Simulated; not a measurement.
# Rb2KCrF6, r2SCAN +U: a self-consistent calculation at fixed positions

Program: an electronic-structure code (development build), plane waves with its own PAW datasets. The cell is a known structure type with other elements put in, then strained and with its atoms displaced. It was generated, and needn't be a real material.

## Input

Lengths are in Å, energies in eV and positions fractional. Keys for the starting density, mixing and convergence are left out.

```yaml
crystal:
  lattice:
    - [0.100952, 4.320609, 4.38032]
    - [4.529291, 0.12412, 4.357152]
    - [4.531948, 4.300098, 0.121463]
  atoms:
    - { symbol: Rb, position: [0.225009, 0.261519, 0.2393] }
    - { symbol: Rb, position: [0.748117, 0.77189, 0.749845] }
    - { symbol: K, position: [0.507567, 0.497202, 0.523047] }
    - { symbol: Cr, position: [0.017227, 0.002891, 0.001101] }
    - { symbol: F, position: [0.781668, 0.198893, 0.248155] }
    - { symbol: F, position: [0.241185, 0.782851, 0.211549] }
    - { symbol: F, position: [0.219388, 0.765193, 0.771945] }
    - { symbol: F, position: [0.772343, 0.213551, 0.791662] }
    - { symbol: F, position: [0.244499, 0.226495, 0.763158] }
    - { symbol: F, position: [0.745832, 0.762353, 0.266522] }
kpoints:
  mp_grid: { grid: [4, 4, 4], shift: [0.5, 0.0, 0.5] }
magnetization:
  spin_polarized: true
scf:
  occupations: { method: fermi_dirac }
hamiltonian:
  pseudopotentials: { kind: paw }
  xc: r2scan
  hubbard:
    projectors: all-electron-ortho-atomic
    sites:
      - { species: Cr, l: d, u_eff: 2.16 }
      - { species: F, l: p, u_eff: 0.0 }
    v: [{ species: [Cr, F], l: [d, p], v: 0.41, r_cut: 2.215 }]
basis:
  ecutwfc: 500
```

## Result

- Free energy: -16351.7519 eV per cell, -1635.1752 eV per atom (its zero depends on the PAW datasets)
- Energy extrapolated to zero smearing: -16351.7519 eV per cell
- Valence electrons: 83
- k-points at the start of the run: 32
- Spin: collinear
- Total spin moment of the cell: about 3.0 μB

Electrons near each atom are the smooth valence density's integral over a sphere (radii in Å: Rb 1.40, K 1.40, Cr 1.40, F 0.96). The spheres may overlap, only waves up to 11 Å⁻¹ are summed, and the values aren't ionic charges. The spin moments are the program's own, from other spheres that don't overlap.

| Atom | Electrons | Spin moment, μB |
|---|---|---|
| Rb 1 | 7.46 | 0.00 |
| Rb 2 | 7.46 | 0.00 |
| K 3 | 8.13 | 0.00 |
| Cr 4 | 13.69 | 2.37 |
| F 5 | 6.73 | 0.00 |
| F 6 | 6.77 | 0.03 |
| F 7 | 6.73 | 0.00 |
| F 8 | 6.76 | 0.01 |
| F 9 | 6.75 | 0.01 |
| F 10 | 6.73 | -0.01 |

Long-wave Fourier components of the smooth valence density, as its integral over the cell times exp(-iG·r), in electrons:

| h k l | d, Å | Re | Im |
|---|---|---|---|
| 1 1 1 | 5.148 | 7.23 | -0.33 |
| 1 0 0 | 4.995 | 9.22 | -0.83 |
| 0 0 1 | 4.957 | 9.05 | 0.85 |
| 0 1 0 | 4.952 | 11.9 | 0.06 |
| 0 1 1 | 4.478 | 18.9 | -1.61 |
| 1 1 0 | 4.305 | 18.3 | -1.15 |
| 1 0 1 | 4.246 | 19.0 | -4.87 |
| 1 2 1 | 3.138 | 12.7 | -5.18 |
| 1 1 2 | 3.117 | 12.4 | -3.19 |
| 2 1 1 | 3.075 | 11.6 | -1.17 |
| 1 0 -1 | 3.071 | 12.1 | -2.40 |
| 1 -1 0 | 3.046 | 13.0 | 2.15 |
| 0 1 -1 | 2.974 | 12.3 | -0.13 |
| 1 2 2 | 2.721 | 6.08 | -0.75 |

This state isn't known to be the ground state.
